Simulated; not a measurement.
# In2Nb2O8, RPBE: a self-consistent calculation at fixed positions

Program: an electronic-structure code (development build), plane waves with its own PAW datasets. The cell is disordered. It was generated, and needn't be a real material.

## Input

Lengths are in Å, energies in eV and positions fractional. Keys for the starting density, mixing and convergence are left out.

```yaml
crystal:
  lattice:
    - [5.897918, -0.195848, 0.521661]
    - [-0.066011, 4.997415, 0.234229]
    - [0.431648, 0.064429, 5.590962]
  atoms:
    - { symbol: In, position: [0.805147, 0.817431, 0.518255] }
    - { symbol: In, position: [0.364458, 0.919517, 0.92897] }
    - { symbol: Nb, position: [0.206479, 0.429222, 0.683058] }
    - { symbol: Nb, position: [0.665373, 0.426859, 0.967111] }
    - { symbol: O, position: [0.157904, 0.078078, 0.378519] }
    - { symbol: O, position: [0.771065, 0.273434, 0.375132] }
    - { symbol: O, position: [0.957179, 0.748844, 0.104472] }
    - { symbol: O, position: [0.681454, 0.947484, 0.144669] }
    - { symbol: O, position: [0.982438, 0.990507, 0.835681] }
    - { symbol: O, position: [0.484186, 0.097513, 0.484807] }
    - { symbol: O, position: [0.362959, 0.800162, 0.350372] }
    - { symbol: O, position: [0.054123, 0.463323, 0.283962] }
kpoints:
  mp_grid: { grid: [3, 4, 3], shift: [0.0, 0.0, 0.0] }
magnetization:
  spin_polarized: false
scf:
  occupations: { method: fermi_dirac, width: 0.018 }
  lower_state_search: "off"
hamiltonian:
  pseudopotentials: { kind: paw }
  xc: rpbe
basis:
  ecutwfc: 420
```

## Result

- Free energy: -24858.3234 eV per cell, -2071.5269 eV per atom (its zero depends on the PAW datasets)
- Energy extrapolated to zero smearing: -24858.3193 eV per cell
- Valence electrons: 100
- k-points at the start of the run: 19
- Spin: not polarised

Electrons near each atom are the smooth valence density's integral over a sphere (radii in Å: In 1.40, Nb 1.40, O 0.95). The spheres may overlap, only waves up to 11 Å⁻¹ are summed, and the values aren't ionic charges.

| Atom | Electrons |
|---|---|
| In 1 | 11.27 |
| In 2 | 11.36 |
| Nb 3 | 10.74 |
| Nb 4 | 10.77 |
| O 5 | 5.35 |
| O 6 | 5.37 |
| O 7 | 5.39 |
| O 8 | 5.41 |
| O 9 | 5.42 |
| O 10 | 5.38 |
| O 11 | 5.35 |
| O 12 | 5.34 |

Long-wave Fourier components of the smooth valence density, as its integral over the cell times exp(-iG·r), in electrons:

| h k l | d, Å | Re | Im |
|---|---|---|---|
| 1 0 0 | 5.836 | 2.40 | 2.33 |
| 0 0 1 | 5.520 | -2.21 | -3.42 |
| 0 1 0 | 4.988 | 10.7 | 6.07 |
| 1 0 1 | 4.393 | 2.40 | 0.46 |
| 1 -1 0 | 3.894 | -4.62 | -3.18 |
| 0 1 1 | 3.827 | 0.54 | 0.57 |
| 1 0 -1 | 3.713 | -12.2 | 4.24 |
| 1 1 0 | 3.698 | -8.03 | 0.70 |
| 0 1 -1 | 3.587 | -4.14 | 7.38 |
| 1 1 1 | 3.317 | 8.55 | -6.69 |
| 1 -1 1 | 3.277 | -5.85 | 0.05 |
| 1 -1 -1 | 3.095 | -3.42 | -20.1 |
| 2 0 0 | 2.918 | -9.06 | 2.61 |
| 1 1 -1 | 2.874 | 12.9 | -9.49 |

This state isn't known to be the ground state.
